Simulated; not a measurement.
# Fe2LiAlF6, PBE: a self-consistent calculation at fixed positions

Program: an electronic-structure code (development build), plane waves with its own PAW datasets. The cell is a known structure type with other elements put in, at an estimated volume. It was generated, and needn't be a real material.

## Input

Lengths are in Å, energies in eV and positions fractional. Keys for the starting density, mixing and convergence are left out.

```yaml
crystal:
  lattice:
    - [0.0, 3.511497, 3.511497]
    - [3.511497, 0.0, 3.511497]
    - [3.511497, 3.511497, 0.0]
  atoms:
    - { symbol: Fe, position: [0.25, 0.25, 0.25] }
    - { symbol: Fe, position: [0.75, 0.75, 0.75] }
    - { symbol: Li, position: [0.5, 0.5, 0.5] }
    - { symbol: Al, position: [0.0, 0.0, 0.0] }
    - { symbol: F, position: [0.7689, 0.2311, 0.2311] }
    - { symbol: F, position: [0.2311, 0.7689, 0.2311] }
    - { symbol: F, position: [0.2311, 0.7689, 0.7689] }
    - { symbol: F, position: [0.7689, 0.2311, 0.7689] }
    - { symbol: F, position: [0.2311, 0.2311, 0.7689] }
    - { symbol: F, position: [0.7689, 0.7689, 0.2311] }
kpoints:
  mp_grid: { grid: [5, 5, 5], shift: [0.0, 0.0, 0.0] }
magnetization:
  spin_polarized: false
scf:
  occupations: { method: fermi_dirac }
  lower_state_search: "off"
hamiltonian:
  pseudopotentials: { kind: paw }
  xc: pbe
basis:
  ecutwfc: 420
```

## Result

- Free energy: -14548.9818 eV per cell, -1454.8982 eV per atom (its zero depends on the PAW datasets)
- Energy extrapolated to zero smearing: -14548.5681 eV per cell
- Valence electrons: 80
- k-points at the start of the run: 10
- Spin: not polarised

Electrons near each atom are the smooth valence density's integral over a sphere (radii in Å: Fe 1.40, Li 1.40, Al 1.40, F 0.96). The spheres may overlap, only waves up to 11 Å⁻¹ are summed, and the values aren't ionic charges.

| Atom | Electrons |
|---|---|
| Fe 1 | 15.06 |
| Fe 2 | 15.06 |
| Li 3 | 4.62 |
| Al 4 | 9.41 |
| F 5 | 6.87 |
| F 6 | 6.87 |
| F 7 | 6.87 |
| F 8 | 6.87 |
| F 9 | 6.87 |
| F 10 | 6.87 |

Long-wave Fourier components of the smooth valence density, as its integral over the cell times exp(-iG·r), in electrons:

| h k l | d, Å | Re | Im |
|---|---|---|---|
| 0 0 1 | 4.055 | 3.32 | 0.00 |
| 0 1 0 | 4.055 | 3.32 | 0.00 |
| 1 0 0 | 4.055 | 3.32 | 0.00 |
| 1 1 1 | 4.055 | 3.32 | 0.00 |
| 0 1 1 | 3.511 | -9.88 | 0.00 |
| 1 0 1 | 3.511 | -9.88 | 0.00 |
| 1 1 0 | 3.511 | -9.88 | 0.00 |
| 0 1 -1 | 2.483 | 13.2 | 0.00 |
| 1 0 -1 | 2.483 | 13.2 | 0.00 |
| 1 1 2 | 2.483 | 13.2 | 0.00 |
| 1 2 1 | 2.483 | 13.2 | 0.00 |
| 1 -1 0 | 2.483 | 13.2 | 0.00 |
| 2 1 1 | 2.483 | 13.2 | 0.00 |
| 0 1 2 | 2.118 | -2.50 | 0.00 |

This state isn't known to be the ground state.
